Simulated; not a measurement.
# Cd2Pd6O8, PBEsol: a self-consistent calculation at fixed positions

Program: an electronic-structure code (development build), plane waves with its own PAW datasets. The cell is a slab in vacuum. It was generated, and needn't be a real material.

## Input

Lengths are in Å, energies in eV and positions fractional. Keys for the starting density, mixing and convergence are left out.

```yaml
crystal:
  lattice:
    - [5.620894, 0.0, 0.0]
    - [0.091909, -5.712372, 0.0]
    - [0.0, 0.0, 21.27557976]
  atoms:
    - { symbol: Cd, position: [0.985625, 0.011688, 0.59845378] }
    - { symbol: Cd, position: [0.493517, 0.504328, 0.46698877] }
    - { symbol: Pd, position: [0.993237, 0.254431, 0.4670397] }
    - { symbol: Pd, position: [0.735242, 0.52159, 0.59967254] }
    - { symbol: Pd, position: [0.988744, 0.752456, 0.46485613] }
    - { symbol: Pd, position: [0.231457, 0.512735, 0.60048092] }
    - { symbol: Pd, position: [0.488984, 0.002564, 0.53385672] }
    - { symbol: Pd, position: [0.497763, 0.998313, 0.40213268] }
    - { symbol: O, position: [0.251493, 0.246496, 0.40165463] }
    - { symbol: O, position: [0.74103, 0.267613, 0.53333284] }
    - { symbol: O, position: [0.749573, 0.754207, 0.39951908] }
    - { symbol: O, position: [0.237312, 0.767296, 0.53007239] }
    - { symbol: O, position: [0.735527, 0.760578, 0.53367918] }
    - { symbol: O, position: [0.246733, 0.760593, 0.4009161] }
    - { symbol: O, position: [0.234537, 0.260061, 0.53316549] }
    - { symbol: O, position: [0.74381, 0.259972, 0.40208611] }
kpoints:
  mp_grid: { grid: [3, 3, 1], shift: [0.5, 0.5, 0.0] }
magnetization:
  spin_polarized: false
scf:
  occupations: { method: fermi_dirac }
  lower_state_search: "off"
hamiltonian:
  pseudopotentials: { kind: paw }
  xc: pbesol
efield:
  axis: 3
  dipole_correction: true
  amplitude: -0.29
basis:
  ecutwfc: 420
```

## Result

- Free energy: -62276.2397 eV per cell, -3892.2650 eV per atom (its zero depends on the PAW datasets)
- Energy extrapolated to zero smearing: -62276.0059 eV per cell
- Valence electrons: 196
- k-points at the start of the run: 5
- Spin: not polarised

Electrons near each atom are the smooth valence density's integral over a sphere (radii in Å: Cd 1.40, Pd 1.40, O 0.95). The spheres may overlap, only waves up to 11 Å⁻¹ are summed, and the values aren't ionic charges.

| Atom | Electrons |
|---|---|
| Cd 1 | 18.60 |
| Cd 2 | 18.64 |
| Pd 3 | 17.73 |
| Pd 4 | 17.34 |
| Pd 5 | 17.72 |
| Pd 6 | 17.22 |
| Pd 7 | 17.69 |
| Pd 8 | 17.59 |
| O 9 | 5.50 |
| O 10 | 5.63 |
| O 11 | 5.53 |
| O 12 | 5.65 |
| O 13 | 5.68 |
| O 14 | 5.51 |
| O 15 | 5.66 |
| O 16 | 5.49 |

Long-wave Fourier components of the smooth valence density, as its integral over the cell times exp(-iG·r), in electrons:

| h k l | d, Å | Re | Im |
|---|---|---|---|
| 0 0 1 | 21.276 | -174 | 5.21 |
| 0 0 2 | 10.638 | 116 | -6.97 |
| 0 0 3 | 7.092 | -46.4 | 3.97 |
| 0 1 0 | 5.712 | -0.01 | 2.47 |
| 1 0 0 | 5.620 | 0.46 | 1.35 |
| 0 1 1 | 5.517 | -0.49 | -12.2 |
| 0 1 -1 | 5.517 | 0.73 | 8.35 |
| 1 0 1 | 5.434 | -0.58 | 11.9 |
| 1 0 -1 | 5.434 | 0.68 | -14.0 |
| 0 0 4 | 5.319 | -11.1 | 2.49 |
| 0 1 2 | 5.033 | 0.39 | 14.4 |
| 0 1 -2 | 5.033 | -1.41 | -13.4 |
| 1 0 2 | 4.969 | -0.32 | -18.3 |
| 1 0 -2 | 4.969 | -2.26 | 19.1 |

This state isn't known to be the ground state.
